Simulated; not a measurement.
# Ce4O12B4, PBE: a self-consistent calculation at fixed positions

Program: an electronic-structure code (development build), plane waves with its own PAW datasets. The cell is a slab in vacuum. It was generated, and needn't be a real material.

## Input

Lengths are in Å, energies in eV and positions fractional. Keys for the starting density, mixing and convergence are left out.

```yaml
crystal:
  lattice:
    - [4.10124, 0.0, 0.0]
    - [-1.835534, 6.019895, 0.0]
    - [0.0, 0.0, 20.831731]
  atoms:
    - { symbol: Ce, position: [0.617576, 0.772644, 0.026444] }
    - { symbol: Ce, position: [0.64075, 0.771759, 0.271594] }
    - { symbol: Ce, position: [0.390283, 0.221002, 0.150077] }
    - { symbol: Ce, position: [0.402045, 0.235586, 0.392722] }
    - { symbol: O, position: [0.30772, 0.372985, 0.028282] }
    - { symbol: O, position: [0.324851, 0.379252, 0.270339] }
    - { symbol: O, position: [0.697237, 0.623453, 0.149655] }
    - { symbol: O, position: [0.697595, 0.631299, 0.39514] }
    - { symbol: B, position: [0.984937, 0.211906, 0.026827] }
    - { symbol: B, position: [0.012905, 0.21456, 0.269355] }
    - { symbol: B, position: [0.017794, 0.791974, 0.148796] }
    - { symbol: B, position: [0.003197, 0.787409, 0.390115] }
    - { symbol: O, position: [0.849325, 0.173295, 0.21442] }
    - { symbol: O, position: [0.858402, 0.181213, 0.459795] }
    - { symbol: O, position: [0.161643, 0.8271, 0.0951] }
    - { symbol: O, position: [0.171906, 0.823803, 0.335856] }
    - { symbol: O, position: [0.168446, 0.817598, 0.204259] }
    - { symbol: O, position: [0.164954, 0.816475, 0.449724] }
    - { symbol: O, position: [0.847033, 0.186521, 0.083866] }
    - { symbol: O, position: [0.848359, 0.178265, 0.327287] }
kpoints:
  mp_grid: { grid: [5, 3, 1], shift: [0.5, 0.5, 0.0] }
magnetization:
  spin_polarized: false
scf:
  occupations: { method: fermi_dirac }
  lower_state_search: "off"
hamiltonian:
  pseudopotentials: { kind: paw }
  xc: pbe
basis:
  ecutwfc: 420
```

## Result

- Free energy: -33751.6665 eV per cell, -1687.5833 eV per atom (its zero depends on the PAW datasets)
- Energy extrapolated to zero smearing: -33751.2011 eV per cell
- Valence electrons: 132
- k-points at the start of the run: 8
- Spin: not polarised

Electrons near each atom are the smooth valence density's integral over a sphere (radii in Å: Ce 1.40, O 0.95, B 1.15). The spheres may overlap, only waves up to 11 Å⁻¹ are summed, and the values aren't ionic charges.

| Atom | Electrons |
|---|---|
| Ce 1 | 9.25 |
| Ce 2 | 9.22 |
| Ce 3 | 9.25 |
| Ce 4 | 9.14 |
| O 5 | 5.76 |
| O 6 | 5.83 |
| O 7 | 5.79 |
| O 8 | 5.80 |
| B 9 | 4.53 |
| B 10 | 5.69 |
| B 11 | 6.20 |
| B 12 | 5.74 |
| O 13 | 5.94 |
| O 14 | 5.37 |
| O 15 | 5.98 |
| O 16 | 5.92 |
| O 17 | 5.94 |
| O 18 | 5.61 |
| O 19 | 5.92 |
| O 20 | 5.87 |

Long-wave Fourier components of the smooth valence density, as its integral over the cell times exp(-iG·r), in electrons:

| h k l | d, Å | Re | Im |
|---|---|---|---|
| 0 0 1 | 20.832 | 9.20 | -84.9 |
| 0 0 2 | 10.416 | -3.16 | -1.19 |
| 0 0 3 | 6.944 | 7.66 | -25.3 |
| 0 1 0 | 6.020 | 10.8 | -0.15 |
| 0 1 1 | 5.783 | -2.54 | -5.30 |
| 0 1 -1 | 5.783 | -2.35 | 9.02 |
| 0 1 2 | 5.212 | -0.55 | -0.76 |
| 0 1 -2 | 5.212 | -0.44 | -0.02 |
| 0 0 4 | 5.208 | -2.38 | -0.86 |
| 0 1 3 | 4.549 | -4.64 | -0.43 |
| 0 1 -3 | 4.549 | -2.80 | 4.32 |
| 0 0 5 | 4.166 | 7.26 | -12.5 |
| 0 1 4 | 3.939 | -0.45 | 0.65 |
| 0 1 -4 | 3.939 | -0.60 | -0.38 |

This state isn't known to be the ground state.
